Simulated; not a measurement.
# Sr2As2, ωPBEh: a self-consistent calculation at fixed positions

Program: an electronic-structure code (development build), plane waves with its own PAW datasets. The cell is a known structure type with other elements put in, then strained and with its atoms displaced. It was generated, and needn't be a real material.

## Input

Lengths are in Å, energies in eV and positions fractional. Keys for the starting density, mixing and convergence are left out.

```yaml
crystal:
  lattice:
    - [-0.001701, 3.909128, 0.020819]
    - [3.883579, -0.001701, -0.016587]
    - [1.969306, 1.918109, -6.645788]
  atoms:
    - { symbol: Sr, position: [0.00088, 0.000578, 0.99434] }
    - { symbol: Sr, position: [0.748028, 0.229896, 0.496533] }
    - { symbol: As, position: [0.511687, 0.493545, 0.995468] }
    - { symbol: As, position: [0.249292, 0.745784, 0.49524] }
kpoints:
  mp_grid: { grid: [3, 3, 2], shift: [0, 0, 0] }
magnetization:
  spin_polarized: false
scf:
  occupations: { method: fermi_dirac }
hamiltonian:
  pseudopotentials: { kind: paw }
  xc: wpbeh
basis:
  ecutwfc: 420
```

## Result

The hybrid ran on the mesh above. Its free energy and density were then corrected to a 5×5×3 mesh, by adding the change that a PBE run showed between the two meshes.

- Free energy: -16806.4412 eV per cell, -4201.6103 eV per atom (its zero depends on the PAW datasets)
- Valence electrons: 50
- k-points at the start of the run: 10
- Spin: not polarised

Electrons near each atom are the smooth valence density's integral over a sphere (radii in Å: Sr 1.40, As 1.40). The spheres may overlap, only waves up to 11 Å⁻¹ are summed, and the values aren't ionic charges.

| Atom | Electrons |
|---|---|
| Sr 1 | 8.30 |
| Sr 2 | 8.30 |
| As 3 | 14.16 |
| As 4 | 14.15 |

Long-wave Fourier components of the smooth valence density, as the integral over the cell of the density times exp(-iG·r), in electrons:

| h k l | d, Å | Re | Im |
|---|---|---|---|
| 0 0 1 | 6.647 | 0.00 | 0.09 |
| 1 0 0 | 3.761 | -5.69 | -4.89 |
| 1 0 1 | 3.739 | -5.88 | 6.38 |
| 0 1 1 | 3.736 | -5.87 | -6.34 |
| 0 1 0 | 3.719 | -5.26 | 5.25 |
| 0 0 2 | 3.324 | 32.4 | 1.88 |
| 1 0 -1 | 2.947 | -5.14 | 6.22 |
| 0 1 2 | 2.933 | -5.44 | 4.76 |
| 1 0 2 | 2.916 | -5.00 | -4.90 |
| 0 1 -1 | 2.908 | -5.88 | -5.70 |
| 1 -1 0 | 2.756 | -0.03 | -0.43 |
| 1 1 1 | 2.754 | 0.07 | -1.16 |
| 1 -1 -1 | 2.558 | 25.1 | -2.37 |
| 1 1 0 | 2.546 | 25.1 | 0.45 |

This state isn't known to be the ground state.
